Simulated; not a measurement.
# Dy3In3Pd3, PBE: a self-consistent calculation at fixed positions

Program: an electronic-structure code (development build), plane waves with its own PAW datasets. The cell is a known structure type with other elements put in, at an estimated volume. It was generated, and needn't be a real material.

## Input

Lengths are in Å, energies in eV and positions fractional. Keys for the starting density, mixing and convergence are left out.

```yaml
crystal:
  lattice:
    - [3.75573571, 6.50512396, 0.0]
    - [-3.75573571, 6.50512396, 0.0]
    - [0.0, 0.0, 3.81339654]
  atoms:
    - { symbol: Dy, position: [0.585, 0.415, 0.5], spin: 5.0 }
    - { symbol: Dy, position: [0.415, 0.0, 0.5], spin: -5.0 }
    - { symbol: Dy, position: [0.0, 0.585, 0.5], spin: 5.0 }
    - { symbol: In, position: [0.245, 0.755, 0.0] }
    - { symbol: In, position: [0.755, 0.0, 0.0] }
    - { symbol: In, position: [0.0, 0.245, 0.0] }
    - { symbol: Pd, position: [0.0, 0.0, 0.5], spin: -1.0 }
    - { symbol: Pd, position: [0.3333, 0.3334, 0.0], spin: 1.0 }
    - { symbol: Pd, position: [0.6667, 0.6666, 0.0], spin: -1.0 }
kpoints:
  mp_grid: { grid: [3, 3, 5], shift: [0.0, 0.0, 0.0] }
magnetization:
  spin_polarized: true
scf:
  occupations: { method: fermi_dirac }
hamiltonian:
  pseudopotentials: { kind: paw }
  xc: pbe
basis:
  ecutwfc: 420
```

## Result

- Free energy: -69534.8243 eV per cell, -7726.0916 eV per atom (its zero depends on the PAW datasets)
- Energy extrapolated to zero smearing: -69534.5340 eV per cell
- Valence electrons: 153
- k-points at the start of the run: 23 (the crystal's symmetry wasn't imposed)
- Spin: collinear
- Total spin moment of the cell: about 4.8 μB

Electrons near each atom are the smooth valence density's integral over a sphere (radii in Å: Dy 1.40, In 1.40, Pd 1.40). The spheres may overlap, only waves up to 11 Å⁻¹ are summed, and the values aren't ionic charges. The spin moments are the program's own, from other spheres that don't overlap.

| Atom | Electrons | Spin moment, μB |
|---|---|---|
| Dy 1 | 17.85 | 4.69 |
| Dy 2 | 17.85 | -4.68 |
| Dy 3 | 17.85 | 4.69 |
| In 4 | 11.67 | 0.00 |
| In 5 | 11.67 | 0.00 |
| In 6 | 11.67 | 0.00 |
| Pd 7 | 17.60 | 0.01 |
| Pd 8 | 17.39 | 0.00 |
| Pd 9 | 17.39 | 0.00 |

Long-wave Fourier components of the smooth valence density, as its integral over the cell times exp(-iG·r), in electrons:

| h k l | d, Å | Re | Im |
|---|---|---|---|
| 0 1 0 | 6.505 | -0.71 | 0.00 |
| 1 0 0 | 6.505 | -0.69 | 0.00 |
| 1 1 0 | 6.505 | -0.69 | 0.00 |
| 0 0 1 | 3.813 | -2.80 | 0.00 |
| 1 -1 0 | 3.756 | 14.2 | -9.98 |
| 1 2 0 | 3.756 | 14.2 | -9.98 |
| 2 1 0 | 3.756 | 14.2 | 9.98 |
| 0 1 1 | 3.290 | -6.74 | 0.00 |
| 0 1 -1 | 3.290 | -6.74 | 0.00 |
| 1 0 1 | 3.290 | -6.73 | 0.00 |
| 1 0 -1 | 3.290 | -6.73 | 0.00 |
| 1 1 1 | 3.290 | -6.73 | 0.00 |
| 1 1 -1 | 3.290 | -6.73 | 0.00 |
| 0 2 0 | 3.253 | 18.0 | 0.00 |

This state isn't known to be the ground state. An open f shell has many self-consistent states, and a run often ends in a higher one.
